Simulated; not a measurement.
# S8Ta4, BLYP: a self-consistent calculation at fixed positions

Program: an electronic-structure code (development build), plane waves with its own PAW datasets. The cell is a known structure type with other elements put in, at an estimated volume. It was generated, and needn't be a real material.

## Input

Lengths are in Å, energies in eV and positions fractional. Keys for the starting density, mixing and convergence are left out.

```yaml
crystal:
  lattice:
    - [1.64042, 2.84129, 0.0]
    - [-1.64042, 2.84129, 0.0]
    - [0.0, 0.0, 23.880384]
  atoms:
    - { symbol: S, position: [0.3333, 0.3334, 0.684] }
    - { symbol: S, position: [0.6666, 0.6667, 0.184] }
    - { symbol: S, position: [0.3333, 0.3334, 0.816] }
    - { symbol: S, position: [0.6667, 0.6667, 0.316] }
    - { symbol: S, position: [0.3333, 0.3334, 0.06569] }
    - { symbol: S, position: [0.6666, 0.6667, 0.56569] }
    - { symbol: S, position: [0.3333, 0.3334, 0.43431] }
    - { symbol: S, position: [0.6667, 0.6667, 0.93431] }
    - { symbol: Ta, position: [0.0, 0.0, 0.0] }
    - { symbol: Ta, position: [0.0, 0.0, 0.5] }
    - { symbol: Ta, position: [0.0, 0.0, 0.25] }
    - { symbol: Ta, position: [0.0, 0.0, 0.75] }
kpoints:
  mp_grid: { grid: [6, 6, 1], shift: [0.0, 0.0, 0.0] }
magnetization:
  spin_polarized: false
scf:
  occupations: { method: fermi_dirac }
  lower_state_search: "off"
hamiltonian:
  pseudopotentials: { kind: paw }
  xc: blyp
basis:
  ecutwfc: 420
```

## Result

- Free energy: -47089.0718 eV per cell, -3924.0893 eV per atom (its zero depends on the PAW datasets)
- Energy extrapolated to zero smearing: -47088.9620 eV per cell
- Valence electrons: 100
- k-points at the start of the run: 13
- Spin: not polarised

Electrons near each atom are the smooth valence density's integral over a sphere (radii in Å: S 1.32, Ta 1.40). The spheres may overlap, only waves up to 11 Å⁻¹ are summed, and the values aren't ionic charges.

| Atom | Electrons |
|---|---|
| S 1 | 5.53 |
| S 2 | 5.53 |
| S 3 | 5.53 |
| S 4 | 5.53 |
| S 5 | 5.51 |
| S 6 | 5.51 |
| S 7 | 5.51 |
| S 8 | 5.51 |
| Ta 9 | 11.39 |
| Ta 10 | 11.39 |
| Ta 11 | 11.40 |
| Ta 12 | 11.40 |

Long-wave Fourier components of the smooth valence density, as its integral over the cell times exp(-iG·r), in electrons:

| h k l | d, Å | Re | Im |
|---|---|---|---|
| 0 0 4 | 5.970 | 39.2 | 0.00 |
| 0 0 6 | 3.980 | 0.14 | 0.00 |
| 0 0 8 | 2.985 | 5.18 | 0.00 |
| 0 1 0 | 2.841 | 14.9 | 0.00 |
| 1 0 0 | 2.841 | 14.9 | 0.00 |
| 1 1 0 | 2.841 | 14.9 | 0.00 |
| 0 1 1 | 2.821 | 4.33 | 0.00 |
| 0 1 -1 | 2.821 | -4.33 | 0.00 |
| 1 0 1 | 2.821 | 4.33 | 0.00 |
| 1 0 -1 | 2.821 | -4.33 | 0.00 |
| 1 1 1 | 2.821 | -4.33 | 0.00 |
| 1 1 -1 | 2.821 | 4.33 | 0.00 |
| 0 1 3 | 2.676 | -9.41 | 0.00 |
| 0 1 -3 | 2.676 | 9.41 | 0.00 |

This state isn't known to be the ground state.
